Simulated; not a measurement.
# NCa3Bi, r2SCAN: a self-consistent calculation at fixed positions

Program: an electronic-structure code (development build), plane waves with its own PAW datasets. The cell is a crystal's, with a point defect. It was generated, and needn't be a real material.

## Input

Lengths are in Å, energies in eV and positions fractional. Keys for the starting density, mixing and convergence are left out.

```yaml
crystal:
  lattice:
    - [4.895693, 0.130402, -0.00807]
    - [0.130402, 4.993093, 0.070119]
    - [-0.00807, 0.070119, 4.721878]
  atoms:
    - { symbol: "N", position: [0.488866, 0.500912, 0.515597] }
    - { symbol: Ca, position: [0.993185, 0.003748, 0.007517] }
    - { symbol: Bi, position: [0.990203, 0.512238, 0.498637] }
    - { symbol: Ca, position: [0.499568, 0.99029, 0.491363] }
    - { symbol: Ca, position: [0.474787, 0.491152, 0.998542] }
kpoints:
  mp_grid: { grid: [4, 4, 4], shift: [0.5, 0.5, 0.0] }
magnetization:
  spin_polarized: false
scf:
  occupations: { method: fermi_dirac }
  lower_state_search: "off"
hamiltonian:
  pseudopotentials: { kind: paw }
  xc: r2scan
basis:
  ecutwfc: 500
```

## Result

- Free energy: -18262.7750 eV per cell, -3652.5550 eV per atom (its zero depends on the PAW datasets)
- Energy extrapolated to zero smearing: -18262.7659 eV per cell
- Valence electrons: 50
- k-points at the start of the run: 32
- Spin: not polarised

Electrons near each atom are the smooth valence density's integral over a sphere (radii in Å: N 1.02, Ca 1.40, Bi 1.40). The spheres may overlap, only waves up to 11 Å⁻¹ are summed, and the values aren't ionic charges.

| Atom | Electrons |
|---|---|
| N 1 | 4.77 |
| Ca 2 | 8.46 |
| Bi 3 | 12.96 |
| Ca 4 | 8.54 |
| Ca 5 | 8.62 |

Long-wave Fourier components of the smooth valence density, as the integral over the cell of the density times exp(-iG·r), in electrons:

| h k l | d, Å | Re | Im |
|---|---|---|---|
| 0 1 0 | 4.986 | -8.44 | 0.80 |
| 1 0 0 | 4.891 | -0.76 | -0.52 |
| 0 0 1 | 4.720 | -8.19 | -0.35 |
| 1 1 0 | 3.587 | 0.68 | 1.48 |
| 0 1 1 | 3.479 | 6.87 | -2.60 |
| 1 0 -1 | 3.404 | 0.87 | -0.52 |
| 1 -1 0 | 3.403 | 0.99 | 0.45 |
| 1 0 1 | 3.389 | 0.98 | -1.47 |
| 0 1 -1 | 3.379 | 6.60 | -0.58 |
| 1 1 1 | 2.881 | 20.1 | 1.75 |
| 1 1 -1 | 2.832 | 19.8 | 0.76 |
| 1 -1 -1 | 2.791 | 19.5 | 0.86 |
| 1 -1 1 | 2.731 | 19.1 | 1.75 |
| 0 2 0 | 2.493 | 23.2 | -0.10 |

This state isn't known to be the ground state.
